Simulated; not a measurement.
# OsMnO2, a composed functional: a self-consistent calculation at fixed positions

Program: an electronic-structure code (development build), plane waves with its own PAW datasets. The cell is a known structure type with other elements put in, at an estimated volume. It was generated, and needn't be a real material.

## Input

Lengths are in Å, energies in eV and positions fractional. Keys for the starting density, mixing and convergence are left out.

```yaml
crystal:
  lattice:
    - [0.0, 2.90408073, 0.0]
    - [2.78425147, -1.45204036, 0.0]
    - [1.49706131, 0.0, -5.74729022]
  atoms:
    - { symbol: Os, position: [0.5, 0.0, 0.5], spin: 2.0 }
    - { symbol: Mn, position: [0.0, 0.0, 0.0], spin: 4.5 }
    - { symbol: O, position: [0.416, 0.832, 0.857], spin: 0.0 }
    - { symbol: O, position: [0.584, 0.168, 0.143], spin: 0.0 }
kpoints:
  mp_grid: { grid: [4, 4, 2], shift: [0, 0, 0] }
magnetization:
  spin_polarized: true
scf:
  occupations: { method: cold, width: 0.2545 }
hamiltonian:
  pseudopotentials: { kind: paw }
  xc: { exchange: pbesol, correlation: pbesol, exx: { coeff: 0.12 } }
basis:
  ecutwfc: 420
```

## Result

The hybrid ran on the mesh above. Its free energy and density were then corrected to a 7×7×3 mesh, by adding the change that a PBEsol run showed between the two meshes.

- Free energy: -16261.1909 eV per cell, -4065.2977 eV per atom (its zero depends on the PAW datasets)
- Valence electrons: 43
- Spin: collinear
- Total spin moment of the cell: about 2.3 μB

Electrons near each atom are the smooth valence density's integral over a sphere (radii in Å: Os 1.40, Mn 1.40, O 0.95). The spheres may overlap, only waves up to 11 Å⁻¹ are summed, and the values aren't ionic charges. The spin moments are the program's own, from other spheres that don't overlap.

| Atom | Electrons | Spin moment, μB |
|---|---|---|
| Os 1 | 14.58 | -0.84 |
| Mn 2 | 16.11 | 3.01 |
| O 3 | 5.88 | 0.02 |
| O 4 | 5.88 | 0.02 |

Long-wave Fourier components of the smooth valence density, as its integral over the cell times exp(-iG·r), in electrons:

| h k l | d, Å | Re | Im |
|---|---|---|---|
| 0 0 1 | 5.747 | 6.59 | 0.00 |
| 0 0 2 | 2.874 | 16.9 | 0.00 |
| 0 1 1 | 2.717 | -1.46 | 0.00 |
| 0 1 0 | 2.694 | 21.5 | 0.00 |
| 1 -1 0 | 2.557 | -4.95 | 0.00 |
| 1 0 0 | 2.557 | -4.93 | 0.00 |
| 1 0 1 | 2.447 | 14.8 | 0.00 |
| 1 -1 -1 | 2.447 | 14.8 | 0.00 |
| 0 1 2 | 2.272 | 8.01 | 0.00 |
| 1 0 -1 | 2.239 | 7.94 | 0.00 |
| 1 -1 1 | 2.239 | 7.96 | 0.00 |
| 0 1 -1 | 2.233 | 8.96 | 0.00 |
| 1 0 2 | 2.035 | 6.64 | 0.00 |
| 1 -1 -2 | 2.035 | 6.63 | 0.00 |

This state isn't known to be the ground state.
